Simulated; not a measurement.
# Sn2Lu2Ag2, a composed functional: a self-consistent calculation at fixed positions

Program: an electronic-structure code (development build), plane waves with its own PAW datasets. The cell is strained, with displaced atoms. It was generated, and needn't be a real material.

## Input

Lengths are in Å, energies in eV and positions fractional. Keys for the starting density, mixing and convergence are left out.

```yaml
crystal:
  lattice:
    - [4.655692, 0.000268, -0.012829]
    - [-2.327614, 4.04646, 0.022251]
    - [-0.020017, 0.028532, 7.308642]
  atoms:
    - { symbol: Sn, position: [0.335061, 0.671695, 0.27425] }
    - { symbol: Sn, position: [0.673126, 0.326451, 0.785577] }
    - { symbol: Lu, position: [0.010978, 0.007484, 0.997242] }
    - { symbol: Lu, position: [0.00469, 0.994607, 0.50245] }
    - { symbol: Ag, position: [0.344479, 0.689748, 0.684415] }
    - { symbol: Ag, position: [0.653768, 0.325016, 0.186895] }
kpoints:
  mp_grid: { grid: [3, 3, 2], shift: [0, 0, 0] }
magnetization:
  spin_polarized: false
scf:
  occupations: { method: fermi_dirac }
hamiltonian:
  pseudopotentials: { kind: paw }
  xc:
    exchange: pbe
    correlation: pbe
    exx: { coeff: 0.298, omega: 0.309 }
basis:
  ecutwfc: 420
```

## Result

The hybrid ran on the mesh above. Its free energy and density were then corrected to a 5×5×3 mesh, by adding the change that a PBE run showed between the two meshes.

- Free energy: -56714.8007 eV per cell, -9452.4668 eV per atom (its zero depends on the PAW datasets)
- Valence electrons: 116
- k-points at the start of the run: 10
- Spin: not polarised

Electrons near each atom are the smooth valence density's integral over a sphere (radii in Å: Sn 1.40, Lu 1.40, Ag 1.40). The spheres may overlap, only waves up to 11 Å⁻¹ are summed, and the values aren't ionic charges.

| Atom | Electrons |
|---|---|
| Sn 1 | 12.40 |
| Sn 2 | 12.41 |
| Lu 3 | 22.77 |
| Lu 4 | 22.74 |
| Ag 5 | 18.24 |
| Ag 6 | 18.25 |

Long-wave Fourier components of the smooth valence density, as the integral over the cell of the density times exp(-iG·r), in electrons:

| h k l | d, Å | Re | Im |
|---|---|---|---|
| 0 0 1 | 7.308 | 0.63 | 0.48 |
| 0 1 0 | 4.046 | 17.6 | 0.26 |
| 1 0 0 | 4.036 | 12.6 | -1.79 |
| 1 -1 0 | 4.035 | 12.8 | -2.15 |
| 0 0 2 | 3.654 | 0.40 | -13.7 |
| 0 1 1 | 3.552 | -8.02 | -12.8 |
| 1 -1 -1 | 3.546 | 6.89 | -10.7 |
| 1 0 -1 | 3.534 | -5.60 | 10.2 |
| 1 0 1 | 3.532 | 5.19 | 12.7 |
| 0 1 -1 | 3.528 | 6.67 | -16.6 |
| 1 -1 1 | 3.520 | -6.49 | -12.5 |
| 0 1 2 | 2.723 | 46.8 | 3.86 |
| 1 -1 -2 | 2.720 | 47.5 | -7.10 |
| 1 0 -2 | 2.710 | 49.0 | -8.50 |

This state isn't known to be the ground state.
